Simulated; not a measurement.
# Na8H8KCl, r2SCAN: a self-consistent calculation at fixed positions

Program: an electronic-structure code (development build), plane waves with its own PAW datasets. The cell is a stack of two films. It was generated, and needn't be a real material.

## Input

Lengths are in Å, energies in eV and positions fractional. Keys for the starting density, mixing and convergence are left out.

```yaml
crystal:
  lattice:
    - [3.963685, 0.016835, 0.021391]
    - [1.967263, -3.377595, -0.000495]
    - [0.1211, 0.073155, 22.282899]
  atoms:
    - { symbol: Na, position: [0.170665, 0.247377, 0.024645] }
    - { symbol: Na, position: [0.581769, 0.589254, 0.120604] }
    - { symbol: Na, position: [0.865776, 0.865517, 0.20313] }
    - { symbol: Na, position: [0.135949, 0.173128, 0.303344] }
    - { symbol: Na, position: [0.546698, 0.516127, 0.420337] }
    - { symbol: Na, position: [0.786464, 0.898841, 0.501796] }
    - { symbol: Na, position: [0.124843, 0.246189, 0.605454] }
    - { symbol: Na, position: [0.402245, 0.53999, 0.685444] }
    - { symbol: H, position: [0.827923, 0.86738, 0.068302] }
    - { symbol: H, position: [0.063364, 0.307397, 0.16637] }
    - { symbol: H, position: [0.419239, 0.575876, 0.26024] }
    - { symbol: H, position: [0.789498, 0.96557, 0.350921] }
    - { symbol: H, position: [0.053726, 0.257111, 0.449458] }
    - { symbol: H, position: [0.476329, 0.526621, 0.548265] }
    - { symbol: H, position: [0.740453, 0.850461, 0.644708] }
    - { symbol: H, position: [0.075129, 0.243351, 0.728049] }
    - { symbol: K, position: [0.622941, 0.634966, 0.924703] }
    - { symbol: Cl, position: [0.979087, 0.955732, 0.825721] }
kpoints:
  mp_grid: { grid: [5, 5, 1], shift: [0.5, 0.5, 0.5] }
magnetization:
  spin_polarized: false
scf:
  occupations: { method: fermi_dirac, width: 0.0209 }
  lower_state_search: "off"
hamiltonian:
  pseudopotentials: { kind: paw }
  xc: r2scan
basis:
  ecutwfc: 500
```

## Result

- Free energy: -14663.4816 eV per cell, -814.6379 eV per atom (its zero depends on the PAW datasets)
- Energy extrapolated to zero smearing: -14663.4787 eV per cell
- Valence electrons: 96
- k-points at the start of the run: 13
- Spin: not polarised

Electrons near each atom are the smooth valence density's integral over a sphere (radii in Å: Na 1.40, H 0.66, K 1.40, Cl 1.28). The spheres may overlap, only waves up to 11 Å⁻¹ are summed, and the values aren't ionic charges.

| Atom | Electrons |
|---|---|
| Na 1 | 8.27 |
| Na 2 | 8.35 |
| Na 3 | 8.29 |
| Na 4 | 8.25 |
| Na 5 | 8.32 |
| Na 6 | 8.24 |
| Na 7 | 8.27 |
| Na 8 | 8.23 |
| H 9 | 0.62 |
| H 10 | 0.65 |
| H 11 | 0.62 |
| H 12 | 0.61 |
| H 13 | 0.65 |
| H 14 | 0.61 |
| H 15 | 0.61 |
| H 16 | 0.53 |
| K 17 | 7.86 |
| Cl 18 | 6.12 |

Long-wave Fourier components of the smooth valence density, as its integral over the cell times exp(-iG·r), in electrons:

| h k l | d, Å | Re | Im |
|---|---|---|---|
| 0 0 1 | 22.282 | -3.24 | -6.03 |
| 0 0 2 | 11.141 | 4.33 | -7.64 |
| 0 0 3 | 7.427 | 0.27 | 2.37 |
| 0 0 4 | 5.570 | -3.59 | 6.40 |
| 0 0 5 | 4.456 | -3.28 | -8.88 |
| 0 0 6 | 3.714 | 6.71 | 4.24 |
| 1 0 0 | 3.433 | 2.14 | 2.53 |
| 1 1 0 | 3.408 | 2.29 | -11.9 |
| 1 0 1 | 3.400 | 7.01 | -2.17 |
| 1 0 -1 | 3.387 | -6.27 | 2.71 |
| 0 1 0 | 3.386 | -5.53 | 0.28 |
| 1 1 1 | 3.372 | -6.91 | -4.23 |
| 1 1 -1 | 3.366 | -0.72 | -12.4 |
| 0 1 -1 | 3.351 | -2.55 | 8.11 |

This state isn't known to be the ground state.
